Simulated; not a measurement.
# NBC, PBE: a self-consistent calculation at fixed positions

Program: an electronic-structure code (development build), plane waves with its own PAW datasets. The cell is a known structure type with other elements put in, at an estimated volume. It was generated, and needn't be a real material.

## Input

Lengths are in Å, energies in eV and positions fractional. Keys for the starting density, mixing and convergence are left out.

```yaml
crystal:
  lattice:
    - [0.0, 1.921597, 1.921597]
    - [1.921597, 0.0, 1.921597]
    - [1.921597, 1.921597, 0.0]
  atoms:
    - { symbol: "N", position: [0.25, 0.25, 0.25] }
    - { symbol: B, position: [0.0, 0.0, 0.0] }
    - { symbol: C, position: [0.75, 0.75, 0.75] }
kpoints:
  mp_grid: { grid: [8, 8, 8], shift: [0.0, 0.0, 0.0] }
magnetization:
  spin_polarized: false
scf:
  occupations: { method: fermi_dirac }
  lower_state_search: "off"
hamiltonian:
  pseudopotentials: { kind: paw }
  xc: pbe
basis:
  ecutwfc: 420
```

## Result

- Free energy: -781.1089 eV per cell, -260.3696 eV per atom (its zero depends on the PAW datasets)
- Energy extrapolated to zero smearing: -781.0962 eV per cell
- Valence electrons: 12
- k-points at the start of the run: 29
- Spin: not polarised

Electrons near each atom are the smooth valence density's integral over a sphere (radii in Å: N 1.02, B 1.15, C 1.06). The spheres may overlap, only waves up to 11 Å⁻¹ are summed, and the values aren't ionic charges.

| Atom | Electrons |
|---|---|
| N 1 | 5.34 |
| B 2 | 4.89 |
| C 3 | 4.51 |

Long-wave Fourier components of the smooth valence density, as the integral over the cell of the density times exp(-iG·r), in electrons:

| h k l | d, Å | Re | Im |
|---|---|---|---|
| 0 0 1 | 2.219 | 0.80 | -0.83 |
| 0 1 0 | 2.219 | 0.80 | -0.83 |
| 1 0 0 | 2.219 | 0.80 | -0.83 |
| 1 1 1 | 2.219 | 0.80 | 0.83 |
| 0 1 1 | 1.922 | -2.68 | 0.00 |
| 1 0 1 | 1.922 | -2.68 | 0.00 |
| 1 1 0 | 1.922 | -2.68 | 0.00 |
| 1 1 2 | 1.359 | 1.12 | 0.00 |
| 1 -1 0 | 1.359 | 1.12 | 0.00 |
| 0 1 -1 | 1.359 | 1.12 | 0.00 |
| 1 0 -1 | 1.359 | 1.12 | 0.00 |
| 1 2 1 | 1.359 | 1.12 | 0.00 |
| 2 1 1 | 1.359 | 1.12 | 0.00 |
| 1 -1 1 | 1.159 | -0.14 | -0.34 |

This state isn't known to be the ground state.
